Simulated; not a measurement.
# InAu2Tb, r2SCAN +U: a self-consistent calculation at fixed positions

Program: an electronic-structure code (development build), plane waves with its own PAW datasets. The cell is a crystal's, with a point defect. It was generated, and needn't be a real material.

## Input

Lengths are in Å, energies in eV and positions fractional. Keys for the starting density, mixing and convergence are left out.

```yaml
crystal:
  lattice:
    - [0.113304, 3.39626, 3.505739]
    - [3.698977, 0.066995, 3.552048]
    - [3.61719, 3.360782, 0.148782]
  atoms:
    - { symbol: In, position: [0.203873, 0.333699, 0.160184] }
    - { symbol: Au, position: [0.766344, 0.655048, 0.788441] }
    - { symbol: Au, position: [0.074422, 0.030466, 0.894356] }
    - { symbol: Tb, position: [0.451844, 0.486389, 0.485424] }
kpoints:
  mp_grid: { grid: [5, 5, 5], shift: [0.0, 0.0, 0.0] }
magnetization:
  spin_polarized: false
scf:
  occupations: { method: cold, width: 0.1685 }
hamiltonian:
  pseudopotentials: { kind: paw }
  xc: r2scan
  hubbard:
    projectors: all-electron-ortho-atomic
    sites: [{ species: In, l: d, u_eff: 2.66 }]
basis:
  ecutwfc: 500
```

## Result

- Free energy: -41891.0424 eV per cell, -10472.7606 eV per atom (its zero depends on the PAW datasets)
- Energy extrapolated to zero smearing: -41891.0355 eV per cell
- Valence electrons: 70
- k-points at the start of the run: 63
- Spin: not polarised

Electrons near each atom are the smooth valence density's integral over a sphere (radii in Å: In 1.40, Au 1.40, Tb 1.40). The spheres may overlap, only waves up to 11 Å⁻¹ are summed, and the values aren't ionic charges.

| Atom | Electrons |
|---|---|
| In 1 | 11.68 |
| Au 2 | 18.07 |
| Au 3 | 17.96 |
| Tb 4 | 17.02 |

Eigenvalues of the Hubbard occupation matrices (for one spin):

- In 1 4d: 1.00 1.00 1.00 1.00 1.00

Long-wave Fourier components of the smooth valence density, as the integral over the cell of the density times exp(-iG·r), in electrons:

| h k l | d, Å | Re | Im |
|---|---|---|---|
| 1 1 1 | 4.122 | 2.60 | -11.6 |
| 0 1 0 | 4.013 | -12.5 | -0.13 |
| 1 0 0 | 3.955 | 3.63 | -5.27 |
| 0 0 1 | 3.896 | 5.80 | 13.5 |
| 0 1 1 | 3.597 | 3.58 | 3.43 |
| 1 1 0 | 3.449 | 2.37 | -7.37 |
| 1 0 1 | 3.344 | 6.62 | 5.43 |
| 1 2 1 | 2.561 | 31.3 | 9.81 |
| 1 1 2 | 2.459 | 28.9 | 16.0 |
| 1 -1 0 | 2.440 | 29.9 | -2.13 |
| 2 1 1 | 2.438 | 29.5 | 7.48 |
| 1 0 -1 | 2.424 | 28.3 | -6.79 |
| 0 1 -1 | 2.366 | 24.0 | -5.35 |
| 1 2 2 | 2.191 | -2.34 | 0.10 |

This state isn't known to be the ground state. Spin polarisation was switched off, and a magnetic state may lie much lower.
